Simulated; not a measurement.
# O6LaBa2N, a composed functional: a self-consistent calculation at fixed positions

Program: an electronic-structure code (development build), plane waves with its own PAW datasets. The cell is a known structure type with other elements put in, at an estimated volume. It was generated, and needn't be a real material.

## Input

Lengths are in Å, energies in eV and positions fractional. Keys for the starting density, mixing and convergence are left out.

```yaml
crystal:
  lattice:
    - [0.0, 4.198113, 4.198113]
    - [4.198113, 0.0, 4.198113]
    - [4.198113, 4.198113, 0.0]
  atoms:
    - { symbol: O, position: [0.75, 0.25, 0.25] }
    - { symbol: O, position: [0.25, 0.75, 0.25] }
    - { symbol: O, position: [0.25, 0.75, 0.75] }
    - { symbol: O, position: [0.75, 0.25, 0.75] }
    - { symbol: O, position: [0.25, 0.25, 0.75] }
    - { symbol: O, position: [0.75, 0.75, 0.25] }
    - { symbol: La, position: [0.5, 0.5, 0.5] }
    - { symbol: Ba, position: [0.25, 0.25, 0.25] }
    - { symbol: Ba, position: [0.75, 0.75, 0.75] }
    - { symbol: "N", position: [0.0, 0.0, 0.0] }
kpoints:
  mp_grid: { grid: [4, 4, 4], shift: [0.0, 0.0, 0.0] }
magnetization:
  spin_polarized: false
scf:
  occupations: { method: fermi_dirac }
  lower_state_search: "off"
hamiltonian:
  pseudopotentials: { kind: paw }
  xc: { exchange: r2scan, correlation: pbesol }
basis:
  ecutwfc: 500
```

## Result

- Free energy: -22025.7289 eV per cell, -2202.5729 eV per atom (its zero depends on the PAW datasets)
- Energy extrapolated to zero smearing: -22025.6756 eV per cell
- Valence electrons: 72
- k-points at the start of the run: 8
- Spin: not polarised

Electrons near each atom are the smooth valence density's integral over a sphere (radii in Å: O 0.95, La 1.40, Ba 1.40, N 1.02). The spheres may overlap, only waves up to 11 Å⁻¹ are summed, and the values aren't ionic charges.

| Atom | Electrons |
|---|---|
| O 1 | 5.58 |
| O 2 | 5.58 |
| O 3 | 5.58 |
| O 4 | 5.58 |
| O 5 | 5.58 |
| O 6 | 5.58 |
| La 7 | 9.09 |
| Ba 8 | 7.33 |
| Ba 9 | 7.33 |
| N 10 | 4.04 |

Long-wave Fourier components of the smooth valence density, as its integral over the cell times exp(-iG·r), in electrons:

| h k l | d, Å | Re | Im |
|---|---|---|---|
| 0 0 1 | 4.848 | -3.08 | 0.00 |
| 0 1 0 | 4.848 | -3.08 | 0.00 |
| 1 0 0 | 4.848 | -3.08 | 0.00 |
| 1 1 1 | 4.848 | -3.08 | 0.00 |
| 0 1 1 | 4.198 | 9.68 | 0.00 |
| 1 0 1 | 4.198 | 9.68 | 0.00 |
| 1 1 0 | 4.198 | 9.68 | 0.00 |
| 0 1 -1 | 2.969 | 4.68 | 0.00 |
| 1 0 -1 | 2.969 | 4.68 | 0.00 |
| 1 1 2 | 2.969 | 4.68 | 0.00 |
| 1 2 1 | 2.969 | 4.68 | 0.00 |
| 1 -1 0 | 2.969 | 4.68 | 0.00 |
| 2 1 1 | 2.969 | 4.68 | 0.00 |
| 0 1 2 | 2.532 | -0.30 | 0.00 |

This state isn't known to be the ground state.
